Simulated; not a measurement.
# K2NaF6, r2SCAN: a self-consistent calculation at fixed positions

Program: an electronic-structure code (development build), plane waves with its own PAW datasets. The cell is a crystal's, with a point defect. It was generated, and needn't be a real material.

## Input

Lengths are in Å, energies in eV and positions fractional. Keys for the starting density, mixing and convergence are left out.

```yaml
crystal:
  lattice:
    - [-0.031057, 4.317757, 4.320256]
    - [4.260033, 0.031638, 4.257561]
    - [4.265008, 4.260037, 0.026663]
  atoms:
    - { symbol: K, position: [0.255576, 0.264448, 0.255963] }
    - { symbol: K, position: [0.736323, 0.790938, 0.754665] }
    - { symbol: Na, position: [0.511878, 0.467647, 0.512672] }
    - { symbol: F, position: [0.762767, 0.263053, 0.218535] }
    - { symbol: F, position: [0.204271, 0.784354, 0.244534] }
    - { symbol: F, position: [0.195125, 0.829099, 0.776256] }
    - { symbol: F, position: [0.760595, 0.19017, 0.77197] }
    - { symbol: F, position: [0.191055, 0.278278, 0.789872] }
    - { symbol: F, position: [0.787962, 0.794715, 0.243337] }
kpoints:
  mp_grid: { grid: [4, 4, 4], shift: [0.0, 0.0, 0.5] }
magnetization:
  spin_polarized: false
scf:
  occupations: { method: fermi_dirac }
  lower_state_search: "off"
hamiltonian:
  pseudopotentials: { kind: paw }
  xc: r2scan
basis:
  ecutwfc: 500
```

## Result

- Free energy: -9429.0232 eV per cell, -1047.6692 eV per atom (its zero depends on the PAW datasets)
- Energy extrapolated to zero smearing: -9428.6940 eV per cell
- Valence electrons: 69
- k-points at the start of the run: 32
- Spin: not polarised

Electrons near each atom are the smooth valence density's integral over a sphere (radii in Å: K 1.40, Na 1.40, F 0.96). The spheres may overlap, only waves up to 11 Å⁻¹ are summed, and the values aren't ionic charges.

| Atom | Electrons |
|---|---|
| K 1 | 7.78 |
| K 2 | 7.81 |
| Na 3 | 8.43 |
| F 4 | 6.52 |
| F 5 | 6.48 |
| F 6 | 6.46 |
| F 7 | 6.53 |
| F 8 | 6.51 |
| F 9 | 6.47 |

Long-wave Fourier components of the smooth valence density, as its integral over the cell times exp(-iG·r), in electrons:

| h k l | d, Å | Re | Im |
|---|---|---|---|
| 1 0 0 | 4.995 | 0.36 | 1.46 |
| 1 1 1 | 4.947 | -3.54 | -1.50 |
| 0 0 1 | 4.906 | -2.40 | 0.42 |
| 0 1 0 | 4.899 | 0.55 | -2.46 |
| 0 1 1 | 4.278 | 7.71 | 2.96 |
| 1 1 0 | 4.275 | 7.67 | 5.18 |
| 1 0 1 | 4.272 | 7.16 | -0.36 |
| 2 1 1 | 3.054 | 7.88 | -2.63 |
| 1 0 -1 | 3.037 | 7.87 | -0.46 |
| 1 -1 0 | 3.032 | 7.53 | -1.13 |
| 1 1 2 | 3.014 | 5.76 | -6.04 |
| 1 2 1 | 3.011 | 7.55 | 9.66 |
| 0 1 -1 | 2.991 | 6.11 | -2.85 |
| 2 1 0 | 2.600 | -9.32 | 0.39 |

This state isn't known to be the ground state.
